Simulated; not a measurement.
# Sb2GdCr2, a composed functional: a self-consistent calculation at fixed positions

Program: an electronic-structure code (development build), plane waves with its own PAW datasets. The cell is a known structure type with other elements put in, at an estimated volume. It was generated, and needn't be a real material.

## Input

Lengths are in Å, energies in eV and positions fractional. Keys for the starting density, mixing and convergence are left out.

```yaml
crystal:
  lattice:
    - [2.225253, 3.85425, 0.0]
    - [-2.225253, 3.85425, 0.0]
    - [0.0, 0.0, 7.500561]
  atoms:
    - { symbol: Sb, position: [0.3333, 0.3334, 0.26], spin: 0.0 }
    - { symbol: Sb, position: [0.6667, 0.6666, 0.74], spin: 0.0 }
    - { symbol: Gd, position: [0.0, 0.0, 0.0], spin: 7.0 }
    - { symbol: Cr, position: [0.3333, 0.3334, 0.62], spin: 3.0 }
    - { symbol: Cr, position: [0.6667, 0.6666, 0.38], spin: -3.0 }
kpoints:
  mp_grid: { grid: [3, 3, 1], shift: [0, 0, 0] }
magnetization:
  spin_polarized: true
scf:
  occupations: { method: fermi_dirac, width: 0.0373 }
hamiltonian:
  pseudopotentials: { kind: paw }
  xc:
    exchange: pbe
    correlation: pbe
    exx: { coeff: 0.191, omega: 0.248 }
basis:
  ecutwfc: 420
```

## Result

The hybrid ran on the mesh above. Its free energy and density were then corrected to a 5×5×3 mesh, by adding the change that a PBE run showed between the two meshes.

- Free energy: -29065.7090 eV per cell, -5813.1418 eV per atom (its zero depends on the PAW datasets)
- Valence electrons: 76
- k-points at the start of the run: 4
- Spin: collinear
- Total spin moment of the cell: about 7.1 μB

Electrons near each atom are the smooth valence density's integral over a sphere (radii in Å: Sb 1.40, Gd 1.40, Cr 1.40). The spheres may overlap, only waves up to 11 Å⁻¹ are summed, and the values aren't ionic charges. The spin moments are the program's own, from other spheres that don't overlap.

| Atom | Electrons | Spin moment, μB |
|---|---|---|
| Sb 1 | 13.33 | 0.06 |
| Sb 2 | 13.34 | -0.09 |
| Gd 3 | 15.54 | 7.13 |
| Cr 4 | 13.11 | 3.79 |
| Cr 5 | 13.10 | -3.75 |

Long-wave Fourier components of the smooth valence density, as its integral over the cell times exp(-iG·r), in electrons:

| h k l | d, Å | Re | Im |
|---|---|---|---|
| 0 0 1 | 7.501 | -4.58 | 0.02 |
| 0 1 0 | 3.854 | -9.10 | 0.00 |
| 1 0 0 | 3.854 | -9.08 | 0.00 |
| 1 1 0 | 3.854 | -9.08 | 0.00 |
| 0 0 2 | 3.750 | -7.28 | -0.02 |
| 0 1 1 | 3.428 | 14.4 | 0.01 |
| 0 1 -1 | 3.428 | 24.4 | 0.01 |
| 1 0 1 | 3.428 | 14.4 | 0.00 |
| 1 0 -1 | 3.428 | 24.4 | 0.01 |
| 1 1 1 | 3.428 | 24.4 | -0.01 |
| 1 1 -1 | 3.428 | 14.4 | 0.00 |
| 0 1 2 | 2.688 | 3.51 | -0.02 |
| 0 1 -2 | 2.688 | 30.1 | -0.02 |
| 1 0 2 | 2.688 | 3.50 | -0.01 |

This state isn't known to be the ground state.
